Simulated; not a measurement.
# Si2Ni, PBE with spin-orbit coupling: a self-consistent calculation at fixed positions

Program: an electronic-structure code (development build), plane waves with its own PAW datasets. The cell is a crystal's, with a point defect. It was generated, and needn't be a real material.

## Input

Lengths are in Å, energies in eV and positions fractional. Keys for the starting density, mixing and convergence are left out.

```yaml
crystal:
  lattice:
    - [2.986271, -0.065234, -2.945499]
    - [-0.055541, 2.895122, 0.009693]
    - [2.825932, -0.045847, 2.78516]
  atoms:
    - { symbol: Si, position: [0.978092, 0.95166, 0.028641] }
    - { symbol: Si, position: [0.510974, 0.030522, 0.512636] }
    - { symbol: Ni, position: [0.500643, 0.517628, 0.981121], spin: 2, spin_axis: [0.71218, -0.01155, 0.7019] }
kpoints:
  mp_grid: { grid: [4, 6, 5], shift: [0.0, 0.5, 0.0] }
magnetization:
  noncollinear: true
  spin_orbit: true
scf:
  occupations: { method: cold, width: 0.1193 }
hamiltonian:
  pseudopotentials: { kind: paw_fr }
  xc: pbe
basis:
  ecutwfc: 420
```

## Result

- Free energy: -7111.2348 eV per cell, -2370.4116 eV per atom (its zero depends on the PAW datasets)
- Energy extrapolated to zero smearing: -7111.2357 eV per cell
- Valence electrons: 26
- k-points at the start of the run: 120
- Spin: spinor wavefunctions, with every site's spin moment under 0.01 μB

Electrons near each atom are the smooth valence density's integral over a sphere (radii in Å: Si 1.40, Ni 1.38). The spheres may overlap, only waves up to 11 Å⁻¹ are summed, and the values aren't ionic charges.

| Atom | Electrons |
|---|---|
| Si 1 | 3.17 |
| Si 2 | 3.28 |
| Ni 3 | 17.94 |

Long-wave Fourier components of the smooth valence density, as its integral over the cell times exp(-iG·r), in electrons:

| h k l | d, Å | Re | Im |
|---|---|---|---|
| 1 0 0 | 4.192 | -15.4 | 0.50 |
| 0 0 1 | 3.967 | 15.0 | 1.63 |
| 1 0 1 | 2.901 | -11.5 | -1.72 |
| 0 1 0 | 2.893 | -11.6 | 1.59 |
| 1 0 -1 | 2.862 | -11.5 | 1.96 |
| 1 -1 0 | 2.417 | 12.0 | 1.18 |
| 0 1 -1 | 2.363 | -11.6 | 2.96 |
| 1 1 0 | 2.347 | 11.7 | -1.13 |
| 0 1 1 | 2.313 | -11.6 | 0.01 |
| 2 0 0 | 2.096 | 11.1 | -0.11 |
| 1 -1 1 | 2.089 | 10.7 | 2.37 |
| 1 -1 -1 | 2.040 | 10.7 | -0.14 |
| 1 1 -1 | 2.030 | 10.3 | -2.46 |
| 1 1 1 | 2.011 | 10.5 | 0.01 |

This state isn't known to be the ground state.
